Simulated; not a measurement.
# Ir2, PBE: a self-consistent calculation at fixed positions

Program: an electronic-structure code (development build), plane waves with its own PAW datasets. The cell is a known structure type with other elements put in, then strained and with its atoms displaced. It was generated, and needn't be a real material.

## Input

Lengths are in Å, energies in eV and positions fractional. Keys for the starting density, mixing and convergence are left out.

```yaml
crystal:
  lattice:
    - [2.763913, -0.016297, 0.049217]
    - [-1.39607, 2.382667, -0.01673]
    - [0.077714, 0.014365, 4.443155]
  atoms:
    - { symbol: Ir, position: [0.429349, 0.755927, 0.205419] }
    - { symbol: Ir, position: [0.636116, 0.347576, 0.746816] }
kpoints:
  mp_grid: { grid: [7, 7, 4], shift: [0.0, 0.0, 0.5] }
magnetization:
  spin_polarized: false
scf:
  occupations: { method: fermi_dirac }
  lower_state_search: "off"
hamiltonian:
  pseudopotentials: { kind: paw }
  xc: pbe
basis:
  ecutwfc: 420
```

## Result

- Free energy: -23870.0281 eV per cell, -11935.0140 eV per atom (its zero depends on the PAW datasets)
- Energy extrapolated to zero smearing: -23869.9819 eV per cell
- Valence electrons: 34
- k-points at the start of the run: 98
- Spin: not polarised

Electrons near each atom are the smooth valence density's integral over a sphere (radii in Å: Ir 1.40). The spheres may overlap, only waves up to 11 Å⁻¹ are summed, and the values aren't ionic charges.

| Atom | Electrons |
|---|---|
| Ir 1 | 16.21 |
| Ir 2 | 16.21 |

Long-wave Fourier components of the smooth valence density, as its integral over the cell times exp(-iG·r), in electrons:

| h k l | d, Å | Re | Im |
|---|---|---|---|
| 0 0 1 | 4.441 | 3.36 | 0.51 |
| 1 -1 0 | 2.400 | -5.32 | -0.64 |
| 1 0 0 | 2.376 | -11.7 | 2.43 |
| 0 1 0 | 2.374 | -4.00 | 1.35 |
| 0 0 2 | 2.220 | -12.4 | -3.85 |
| 1 -1 1 | 2.136 | 10.8 | 2.98 |
| 1 0 1 | 2.125 | -8.84 | 0.49 |
| 0 1 1 | 2.100 | 11.1 | -1.96 |
| 1 -1 -1 | 2.088 | -11.9 | 0.36 |
| 0 1 -1 | 2.088 | -10.7 | 5.52 |
| 1 0 -1 | 2.066 | 5.52 | -2.05 |
| 1 -1 2 | 1.653 | 4.03 | 1.80 |
| 1 0 2 | 1.650 | 4.52 | 0.43 |
| 0 1 2 | 1.627 | 3.81 | -0.10 |

This state isn't known to be the ground state.
